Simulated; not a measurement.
# Ge4W, a composed functional: a self-consistent calculation at fixed positions

Program: an electronic-structure code (development build), plane waves with its own PAW datasets. The cell is a known structure type with other elements put in, at an estimated volume. It was generated, and needn't be a real material.

## Input

Lengths are in Å, energies in eV and positions fractional. Keys for the starting density, mixing and convergence are left out.

```yaml
crystal:
  lattice:
    - [0.0, 0.0, 4.07799099]
    - [3.28833259, -3.28833259, 2.03899549]
    - [3.28833259, 3.28833259, -2.03899549]
  atoms:
    - { symbol: Ge, position: [0.4, 0.8, 0.6] }
    - { symbol: Ge, position: [0.2, 0.4, 0.8] }
    - { symbol: Ge, position: [0.6, 0.2, 0.4] }
    - { symbol: Ge, position: [0.8, 0.6, 0.2] }
    - { symbol: W, position: [0.0, 0.0, 0.0] }
kpoints:
  mp_grid: { grid: [5, 4, 4], shift: [0.0, 0.0, 0.0] }
magnetization:
  spin_polarized: false
scf:
  occupations: { method: fermi_dirac }
  lower_state_search: "off"
hamiltonian:
  pseudopotentials: { kind: paw }
  xc: { exchange: { rpbe: 0.29, pbe: 0.71 }, correlation: pbesol }
basis:
  ecutwfc: 420
```

## Result

- Free energy: -27610.6774 eV per cell, -5522.1355 eV per atom (its zero depends on the PAW datasets)
- Energy extrapolated to zero smearing: -27610.6123 eV per cell
- Valence electrons: 70
- k-points at the start of the run: 42
- Spin: not polarised

Electrons near each atom are the smooth valence density's integral over a sphere (radii in Å: Ge 1.40, W 1.40). The spheres may overlap, only waves up to 11 Å⁻¹ are summed, and the values aren't ionic charges.

| Atom | Electrons |
|---|---|
| Ge 1 | 12.89 |
| Ge 2 | 12.89 |
| Ge 3 | 12.89 |
| Ge 4 | 12.89 |
| W 5 | 12.18 |

Long-wave Fourier components of the smooth valence density, as its integral over the cell times exp(-iG·r), in electrons:

| h k l | d, Å | Re | Im |
|---|---|---|---|
| 0 0 1 | 4.650 | -1.22 | 0.00 |
| 0 1 0 | 4.650 | -1.22 | 0.00 |
| 1 0 -1 | 3.466 | -1.90 | 0.00 |
| 1 1 0 | 3.466 | -1.90 | 0.00 |
| 1 1 -1 | 3.466 | -1.90 | 0.00 |
| 1 0 0 | 3.466 | -1.90 | 0.00 |
| 0 1 1 | 3.288 | -2.07 | 0.00 |
| 0 1 -1 | 3.288 | -2.07 | 0.00 |
| 1 0 -2 | 2.385 | -3.06 | 0.00 |
| 1 1 1 | 2.385 | -3.06 | 0.00 |
| 1 1 -2 | 2.385 | 38.6 | 0.00 |
| 1 0 1 | 2.385 | 38.6 | 0.00 |
| 1 2 0 | 2.385 | 38.6 | 0.00 |
| 1 2 -1 | 2.385 | -3.06 | 0.00 |

This state isn't known to be the ground state.
